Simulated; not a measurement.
# Ba2Au4Ga8, a composed functional: a self-consistent calculation at fixed positions

Program: an electronic-structure code (development build), plane waves with its own PAW datasets. The cell is a known structure type with other elements put in, at an estimated volume. It was generated, and needn't be a real material.

## Input

Lengths are in Å, energies in eV and positions fractional. Keys for the starting density, mixing and convergence are left out.

```yaml
crystal:
  lattice:
    - [0.0, 7.1686, 0.0]
    - [7.1686, 0.0, 0.0]
    - [3.5843, 3.5843, -5.714522]
  atoms:
    - { symbol: Ba, position: [0.375, 0.125, 0.75] }
    - { symbol: Ba, position: [0.625, 0.875, 0.25] }
    - { symbol: Au, position: [0.5, 0.5, 0.0] }
    - { symbol: Au, position: [0.0, 0.5, 0.5] }
    - { symbol: Au, position: [0.0, 0.5, 0.0] }
    - { symbol: Au, position: [0.0, 0.0, 0.5] }
    - { symbol: Ga, position: [0.3447, 0.4758, 0.3436] }
    - { symbol: Ga, position: [0.9758, 0.3117, 0.8436] }
    - { symbol: Ga, position: [0.8117, 0.1806, 0.3436] }
    - { symbol: Ga, position: [0.6806, 0.8447, 0.8436] }
    - { symbol: Ga, position: [0.6553, 0.5242, 0.6564] }
    - { symbol: Ga, position: [0.0242, 0.6883, 0.1564] }
    - { symbol: Ga, position: [0.1883, 0.8194, 0.6564] }
    - { symbol: Ga, position: [0.3194, 0.1553, 0.1564] }
kpoints:
  mp_grid: { grid: [3, 3, 3], shift: [0.0, 0.0, 0.5] }
magnetization:
  spin_polarized: false
scf:
  occupations: { method: gaussian, width: 0.2284 }
  lower_state_search: "off"
hamiltonian:
  pseudopotentials: { kind: paw }
  xc: { exchange: r2scan, correlation: pbe }
basis:
  ecutwfc: 500
```

## Result

- Free energy: -94882.4408 eV per cell, -6777.3172 eV per atom (its zero depends on the PAW datasets)
- Energy extrapolated to zero smearing: -94882.3532 eV per cell
- Valence electrons: 200
- k-points at the start of the run: 6
- Spin: not polarised

Electrons near each atom are the smooth valence density's integral over a sphere (radii in Å: Ba 1.40, Au 1.40, Ga 1.40). The spheres may overlap, only waves up to 11 Å⁻¹ are summed, and the values aren't ionic charges.

| Atom | Electrons |
|---|---|
| Ba 1 | 7.58 |
| Ba 2 | 7.58 |
| Au 3 | 18.49 |
| Au 4 | 18.49 |
| Au 5 | 18.49 |
| Au 6 | 18.49 |
| Ga 7 | 12.60 |
| Ga 8 | 12.60 |
| Ga 9 | 12.60 |
| Ga 10 | 12.60 |
| Ga 11 | 12.60 |
| Ga 12 | 12.60 |
| Ga 13 | 12.60 |
| Ga 14 | 12.60 |

Long-wave Fourier components of the smooth valence density, as its integral over the cell times exp(-iG·r), in electrons:

| h k l | d, Å | Re | Im |
|---|---|---|---|
| 0 1 0 | 6.073 | -32.0 | 0.00 |
| 0 1 1 | 6.073 | -32.0 | 0.00 |
| 1 0 0 | 6.073 | 32.0 | 0.00 |
| 1 0 1 | 6.073 | -32.0 | 0.00 |
| 1 1 0 | 3.792 | -5.35 | 0.00 |
| 1 1 2 | 3.792 | 5.35 | 0.00 |
| 1 -1 1 | 3.792 | 5.35 | 0.00 |
| 1 -1 -1 | 3.792 | -5.35 | 0.00 |
| 0 2 1 | 3.584 | -40.7 | 0.00 |
| 2 0 1 | 3.584 | 40.7 | 0.00 |
| 0 1 2 | 3.364 | -8.05 | 0.00 |
| 0 1 -1 | 3.364 | -8.05 | 0.00 |
| 1 0 2 | 3.364 | 8.05 | 0.00 |
| 1 0 -1 | 3.364 | -8.05 | 0.00 |

This state isn't known to be the ground state.
